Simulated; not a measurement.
# GdCo2B4O6La2, r2SCAN: a self-consistent calculation at fixed positions

Program: an electronic-structure code (development build), plane waves with its own PAW datasets. The cell is a stack of two films. It was generated, and needn't be a real material.

## Input

Lengths are in Å, energies in eV and positions fractional. Keys for the starting density, mixing and convergence are left out.

```yaml
crystal:
  lattice:
    - [4.942992, 0.004764, 0.022586]
    - [2.449284, -4.458138, 0.14959]
    - [0.034288, -0.233754, 7.645908]
  atoms:
    - { symbol: Gd, position: [0.972682, 0.386294, 0.246917] }
    - { symbol: Co, position: [0.49655, 0.868343, 0.085469] }
    - { symbol: Co, position: [0.978751, 0.874288, 0.083007] }
    - { symbol: B, position: [0.336981, 0.641981, 0.229099] }
    - { symbol: B, position: [0.603872, 0.125521, 0.246709] }
    - { symbol: B, position: [0.321451, 0.120312, 0.73443] }
    - { symbol: B, position: [0.633168, 0.465956, 0.447374] }
    - { symbol: O, position: [0.01418, 0.283221, 0.545984] }
    - { symbol: O, position: [0.501242, 0.760534, 0.610728] }
    - { symbol: O, position: [0.09141, 0.010076, 0.858249] }
    - { symbol: O, position: [0.627723, 0.966137, 0.880594] }
    - { symbol: O, position: [0.121902, 0.498597, 0.817653] }
    - { symbol: O, position: [0.542718, 0.229446, 0.590051] }
    - { symbol: La, position: [0.650999, 0.4519, 0.853568] }
    - { symbol: La, position: [0.974762, 0.797809, 0.5898] }
kpoints:
  mp_grid: { grid: [4, 4, 3], shift: [0.0, 0.5, 0.0] }
magnetization:
  spin_polarized: false
scf:
  occupations: { method: fermi_dirac }
  lower_state_search: standard
hamiltonian:
  pseudopotentials: { kind: paw }
  xc: r2scan
basis:
  ecutwfc: 500
```

## Result

- Free energy: -36169.3173 eV per cell, -2411.2878 eV per atom (its zero depends on the PAW datasets)
- Energy extrapolated to zero smearing: -36169.2098 eV per cell
- Valence electrons: 122
- k-points at the start of the run: 24
- Spin: not polarised

Electrons near each atom are the smooth valence density's integral over a sphere (radii in Å: Gd 1.40, Co 1.39, B 1.15, O 0.95, La 1.40). The spheres may overlap, only waves up to 11 Å⁻¹ are summed, and the values aren't ionic charges.

| Atom | Electrons |
|---|---|
| Gd 1 | 16.17 |
| Co 2 | 17.49 |
| Co 3 | 17.16 |
| B 4 | 2.87 |
| B 5 | 2.51 |
| B 6 | 2.81 |
| B 7 | 2.78 |
| O 8 | 5.71 |
| O 9 | 5.77 |
| O 10 | 5.78 |
| O 11 | 5.81 |
| O 12 | 5.78 |
| O 13 | 5.78 |
| La 14 | 8.50 |
| La 15 | 8.51 |

Long-wave Fourier components of the smooth valence density, as its integral over the cell times exp(-iG·r), in electrons:

| h k l | d, Å | Re | Im |
|---|---|---|---|
| 0 0 1 | 7.635 | 19.0 | -1.83 |
| 0 1 0 | 4.454 | 10.1 | 10.8 |
| 1 0 0 | 4.334 | 10.5 | 7.76 |
| 1 1 0 | 4.310 | -6.77 | -8.37 |
| 0 1 1 | 3.955 | 19.9 | 18.7 |
| 0 0 2 | 3.817 | 1.07 | -22.9 |
| 1 1 1 | 3.816 | -9.01 | 6.19 |
| 1 0 -1 | 3.804 | -3.20 | 10.7 |
| 0 1 -1 | 3.748 | 15.7 | 17.2 |
| 1 0 1 | 3.734 | 1.75 | -8.72 |
| 1 1 -1 | 3.694 | 7.82 | -4.74 |
| 0 1 2 | 2.991 | 36.2 | -1.99 |
| 1 1 2 | 2.913 | 8.03 | 7.17 |
| 1 0 -2 | 2.896 | -8.45 | 0.14 |

This state isn't known to be the ground state.
